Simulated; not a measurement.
# ReAg2Cl6, r2SCAN: a self-consistent calculation at fixed positions

Program: an electronic-structure code (development build), plane waves with its own PAW datasets. The cell matches entry 4508861 of the Crystallography Open Database, at 1.034 times its volume per atom.

## Input

Lengths are in Å, energies in eV and positions fractional. Keys for the starting density, mixing and convergence are left out.

```yaml
crystal:
  lattice:
    - [6.645928, 0.0, 0.0]
    - [-3.322964, 5.755548, 0.0]
    - [-3.322964, 1.918516, 5.63862]
  atoms:
    - { symbol: Re, position: [0.5, 0.5, 0.5001] }
    - { symbol: Ag, position: [0.7657, 0.2343, 0.297] }
    - { symbol: Ag, position: [0.2343, 0.7657, 0.703] }
    - { symbol: Cl, position: [0.37217, 0.26833, 0.25641] }
    - { symbol: Cl, position: [0.73167, 0.84743, 0.25641] }
    - { symbol: Cl, position: [0.15257, 0.62783, 0.25641] }
    - { symbol: Cl, position: [0.62783, 0.73167, 0.74359] }
    - { symbol: Cl, position: [0.26833, 0.15257, 0.74359] }
    - { symbol: Cl, position: [0.84743, 0.37217, 0.74359] }
kpoints:
  mp_grid: { grid: [4, 4, 3], shift: [0.5, 0.5, 0.0] }
magnetization:
  spin_polarized: false
scf:
  occupations: { method: fermi_dirac, width: 0.1309 }
  lower_state_search: "off"
hamiltonian:
  pseudopotentials: { kind: paw }
  xc: r2scan
basis:
  ecutwfc: 500
```

## Result

- Free energy: -32595.8560 eV per cell, -3621.7618 eV per atom (its zero depends on the PAW datasets)
- Energy extrapolated to zero smearing: -32595.6407 eV per cell
- Valence electrons: 95
- k-points at the start of the run: 24
- Spin: not polarised

Electrons near each atom are the smooth valence density's integral over a sphere (radii in Å: Re 1.40, Ag 1.40, Cl 1.28). The spheres may overlap, only waves up to 11 Å⁻¹ are summed, and the values aren't ionic charges.

| Atom | Electrons |
|---|---|
| Re 1 | 13.54 |
| Ag 2 | 17.84 |
| Ag 3 | 17.84 |
| Cl 4 | 6.24 |
| Cl 5 | 6.24 |
| Cl 6 | 6.24 |
| Cl 7 | 6.24 |
| Cl 8 | 6.24 |
| Cl 9 | 6.24 |

Long-wave Fourier components of the smooth valence density, as its integral over the cell times exp(-iG·r), in electrons:

| h k l | d, Å | Re | Im |
|---|---|---|---|
| 0 0 1 | 5.639 | -23.3 | 0.01 |
| 0 1 0 | 5.449 | -11.5 | 0.00 |
| 1 -1 -1 | 5.449 | -11.5 | -0.01 |
| 1 0 0 | 5.449 | -11.5 | 0.00 |
| 0 1 1 | 4.758 | -13.9 | -0.01 |
| 1 0 -1 | 4.758 | -13.9 | 0.01 |
| 1 -1 0 | 4.758 | -13.9 | 0.00 |
| 0 1 -1 | 3.408 | 30.0 | 0.01 |
| 1 -1 -2 | 3.408 | 30.1 | 0.01 |
| 1 0 1 | 3.408 | 30.0 | -0.01 |
| 1 1 0 | 3.323 | 25.5 | 0.00 |
| 1 -2 -1 | 3.323 | 25.5 | 0.01 |
| 2 -1 -1 | 3.323 | 25.5 | 0.01 |
| 0 1 2 | 2.917 | 5.14 | 0.01 |

This state isn't known to be the ground state.
